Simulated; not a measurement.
# InBr3Mn, r2SCAN: a self-consistent calculation at fixed positions

Program: an electronic-structure code (development build), plane waves with its own PAW datasets. The cell is a known structure type with other elements put in, then strained and with its atoms displaced. It was generated, and needn't be a real material.

## Input

Lengths are in Å, energies in eV and positions fractional. Keys for the starting density, mixing and convergence are left out.

```yaml
crystal:
  lattice:
    - [5.729267, -0.021525, -0.04704]
    - [-0.021525, 5.747224, -0.06977]
    - [-0.04704, -0.06977, 5.675776]
  atoms:
    - { symbol: In, position: [0.460122, 0.503565, 0.504691] }
    - { symbol: Br, position: [0.99799, 0.501218, 0.496259] }
    - { symbol: Br, position: [0.467378, 0.003231, 0.498771] }
    - { symbol: Br, position: [0.462212, 0.518215, 0.988344] }
    - { symbol: Mn, position: [0.978801, 0.961359, 0.032715] }
kpoints:
  mp_grid: { grid: [3, 3, 3], shift: [0.0, 0.0, 0.5] }
magnetization:
  spin_polarized: false
scf:
  occupations: { method: fermi_dirac }
  lower_state_search: "off"
hamiltonian:
  pseudopotentials: { kind: paw }
  xc: r2scan
basis:
  ecutwfc: 500
```

## Result

- Free energy: -17890.7882 eV per cell, -3578.1576 eV per atom (its zero depends on the PAW datasets)
- Energy extrapolated to zero smearing: -17890.7412 eV per cell
- Valence electrons: 49
- k-points at the start of the run: 14
- Spin: not polarised

Electrons near each atom are the smooth valence density's integral over a sphere (radii in Å: In 1.40, Br 1.40, Mn 1.40). The spheres may overlap, only waves up to 11 Å⁻¹ are summed, and the values aren't ionic charges.

| Atom | Electrons |
|---|---|
| In 1 | 11.27 |
| Br 2 | 6.07 |
| Br 3 | 6.05 |
| Br 4 | 6.05 |
| Mn 5 | 13.58 |

Long-wave Fourier components of the smooth valence density, as its integral over the cell times exp(-iG·r), in electrons:

| h k l | d, Å | Re | Im |
|---|---|---|---|
| 0 1 0 | 5.746 | -3.54 | 3.98 |
| 1 0 0 | 5.729 | -2.71 | -3.30 |
| 0 0 1 | 5.674 | -3.46 | -2.14 |
| 0 1 -1 | 4.088 | 15.6 | 6.05 |
| 1 -1 0 | 4.073 | 16.1 | 1.59 |
| 1 0 -1 | 4.065 | 15.6 | 6.70 |
| 1 1 0 | 4.041 | 15.6 | 6.15 |
| 1 0 1 | 3.998 | 16.5 | 0.56 |
| 0 1 1 | 3.989 | 16.6 | 0.27 |
| 1 1 -1 | 3.338 | 11.5 | 4.66 |
| 1 -1 1 | 3.317 | 12.3 | -3.06 |
| 1 -1 -1 | 3.300 | 13.0 | 0.26 |
| 1 1 1 | 3.247 | 12.5 | 1.61 |
| 0 2 0 | 2.873 | 24.1 | 3.72 |

This state isn't known to be the ground state.
